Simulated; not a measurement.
# Si4Hf4Pt4, r2SCAN: a self-consistent calculation at fixed positions

Program: an electronic-structure code (development build), plane waves with its own PAW datasets. The cell is strained, with displaced atoms. It was generated, and needn't be a real material.

## Input

Lengths are in Å, energies in eV and positions fractional. Keys for the starting density, mixing and convergence are left out.

```yaml
crystal:
  lattice:
    - [6.566611, 0.023696, 0.073582]
    - [0.01405, 3.965203, 0.034778]
    - [0.084335, 0.067228, 7.711247]
  atoms:
    - { symbol: Si, position: [0.749904, 0.235525, 0.657202] }
    - { symbol: Si, position: [0.758043, 0.737323, 0.138473] }
    - { symbol: Si, position: [0.224635, 0.283884, 0.887768] }
    - { symbol: Si, position: [0.212243, 0.693472, 0.355774] }
    - { symbol: Hf, position: [0.996984, 0.254945, 0.175529] }
    - { symbol: Hf, position: [0.47912, 0.733346, 0.662857] }
    - { symbol: Hf, position: [0.538046, 0.248049, 0.317906] }
    - { symbol: Hf, position: [0.99533, 0.756275, 0.827263] }
    - { symbol: Pt, position: [0.159244, 0.267066, 0.583298] }
    - { symbol: Pt, position: [0.344808, 0.740268, 0.091894] }
    - { symbol: Pt, position: [0.638888, 0.209804, 0.944683] }
    - { symbol: Pt, position: [0.874046, 0.75148, 0.41443] }
kpoints:
  mp_grid: { grid: [3, 5, 3], shift: [0.5, 0.5, 0.0] }
magnetization:
  spin_polarized: false
scf:
  occupations: { method: fermi_dirac }
  lower_state_search: "off"
hamiltonian:
  pseudopotentials: { kind: paw }
  xc: r2scan
basis:
  ecutwfc: 500
```

## Result

- Free energy: -115646.2688 eV per cell, -9637.1891 eV per atom (its zero depends on the PAW datasets)
- Energy extrapolated to zero smearing: -115646.2309 eV per cell
- Valence electrons: 192
- k-points at the start of the run: 23
- Spin: not polarised

Electrons near each atom are the smooth valence density's integral over a sphere (radii in Å: Si 1.40, Hf 1.40, Pt 1.40). The spheres may overlap, only waves up to 11 Å⁻¹ are summed, and the values aren't ionic charges.

| Atom | Electrons |
|---|---|
| Si 1 | 3.71 |
| Si 2 | 4.07 |
| Si 3 | 3.87 |
| Si 4 | 4.23 |
| Hf 5 | 24.19 |
| Hf 6 | 23.87 |
| Hf 7 | 23.91 |
| Hf 8 | 24.06 |
| Pt 9 | 17.20 |
| Pt 10 | 17.27 |
| Pt 11 | 17.19 |
| Pt 12 | 17.35 |

Long-wave Fourier components of the smooth valence density, as the integral over the cell of the density times exp(-iG·r), in electrons:

| h k l | d, Å | Re | Im |
|---|---|---|---|
| 0 0 1 | 7.709 | 1.30 | -5.41 |
| 1 0 0 | 6.565 | 2.89 | 0.66 |
| 1 0 1 | 5.054 | 16.3 | 2.15 |
| 1 0 -1 | 4.945 | 1.17 | 1.57 |
| 0 1 0 | 3.965 | -1.61 | 0.24 |
| 0 0 2 | 3.854 | -18.3 | -5.68 |
| 0 1 1 | 3.551 | -35.1 | -2.29 |
| 0 1 -1 | 3.501 | 43.5 | -3.29 |
| 1 1 0 | 3.404 | 6.41 | 7.97 |
| 1 -1 0 | 3.384 | -7.33 | 2.61 |
| 1 0 2 | 3.356 | -33.9 | 5.69 |
| 1 0 -2 | 3.292 | 28.3 | -7.55 |
| 2 0 0 | 3.283 | 54.0 | -2.49 |
| 1 1 1 | 3.145 | 22.7 | -0.53 |

This state isn't known to be the ground state.
